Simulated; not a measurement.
# Be4O8Zn2, a composed functional: a self-consistent calculation at fixed positions

Program: an electronic-structure code (development build), plane waves with its own PAW datasets. The cell is a known structure type with other elements put in, then strained and with its atoms displaced. It was generated, and needn't be a real material.

## Input

Lengths are in Å, energies in eV and positions fractional. Keys for the starting density, mixing and convergence are left out.

```yaml
crystal:
  lattice:
    - [0.032693, 4.376579, 4.220684]
    - [4.04858, 0.10419, 4.149187]
    - [4.063127, 4.31963, 0.089643]
  atoms:
    - { symbol: Be, position: [0.625869, 0.633424, 0.620053] }
    - { symbol: Be, position: [0.115044, 0.634648, 0.63097] }
    - { symbol: Be, position: [0.634317, 0.633974, 0.127553] }
    - { symbol: Be, position: [0.634538, 0.132156, 0.612045] }
    - { symbol: O, position: [0.372942, 0.388537, 0.377945] }
    - { symbol: O, position: [0.387255, 0.86749, 0.879669] }
    - { symbol: O, position: [0.366751, 0.39186, 0.859746] }
    - { symbol: O, position: [0.855236, 0.405536, 0.864446] }
    - { symbol: O, position: [0.85126, 0.379006, 0.376863] }
    - { symbol: O, position: [0.856558, 0.880696, 0.883002] }
    - { symbol: O, position: [0.369653, 0.865094, 0.375165] }
    - { symbol: O, position: [0.872177, 0.883133, 0.37898] }
    - { symbol: Zn, position: [0.98961, 0.000267, 0.99534] }
    - { symbol: Zn, position: [0.271782, 0.247105, 0.234457] }
kpoints:
  mp_grid: { grid: [4, 4, 4], shift: [0.5, 0.5, 0.0] }
magnetization:
  spin_polarized: false
scf:
  occupations: { method: fermi_dirac }
  lower_state_search: "off"
hamiltonian:
  pseudopotentials: { kind: paw }
  xc: { exchange: { slater: 0.35, rpw86: 0.65 }, correlation: lyp }
basis:
  ecutwfc: 420
```

## Result

- Free energy: -11483.5998 eV per cell, -820.2571 eV per atom (its zero depends on the PAW datasets)
- Energy extrapolated to zero smearing: -11483.3837 eV per cell
- Valence electrons: 80
- k-points at the start of the run: 32
- Spin: not polarised

Electrons near each atom are the smooth valence density's integral over a sphere (radii in Å: Be 1.31, O 0.95, Zn 1.40). The spheres may overlap, only waves up to 11 Å⁻¹ are summed, and the values aren't ionic charges.

| Atom | Electrons |
|---|---|
| Be 1 | 1.72 |
| Be 2 | 1.76 |
| Be 3 | 1.93 |
| Be 4 | 1.82 |
| O 5 | 5.52 |
| O 6 | 5.51 |
| O 7 | 5.58 |
| O 8 | 5.54 |
| O 9 | 5.54 |
| O 10 | 5.62 |
| O 11 | 5.59 |
| O 12 | 5.57 |
| Zn 13 | 12.43 |
| Zn 14 | 12.38 |

Long-wave Fourier components of the smooth valence density, as its integral over the cell times exp(-iG·r), in electrons:

| h k l | d, Å | Re | Im |
|---|---|---|---|
| 1 1 1 | 4.881 | 6.77 | 7.79 |
| 1 0 0 | 4.830 | 5.82 | -6.28 |
| 0 0 1 | 4.748 | 8.92 | -7.82 |
| 0 1 0 | 4.727 | 7.29 | -6.78 |
| 1 0 1 | 4.293 | -0.54 | 1.33 |
| 1 1 0 | 4.138 | 1.04 | 1.76 |
| 0 1 1 | 4.039 | 0.29 | -0.82 |
| 2 1 1 | 3.038 | 16.7 | 0.36 |
| 1 1 2 | 2.959 | 16.4 | 2.81 |
| 1 -1 0 | 2.926 | 16.4 | -0.13 |
| 0 1 -1 | 2.924 | 16.5 | 1.03 |
| 1 2 1 | 2.896 | 16.4 | 1.18 |
| 1 0 -1 | 2.885 | 16.0 | -0.94 |
| 2 1 2 | 2.602 | 5.72 | -5.28 |

This state isn't known to be the ground state.
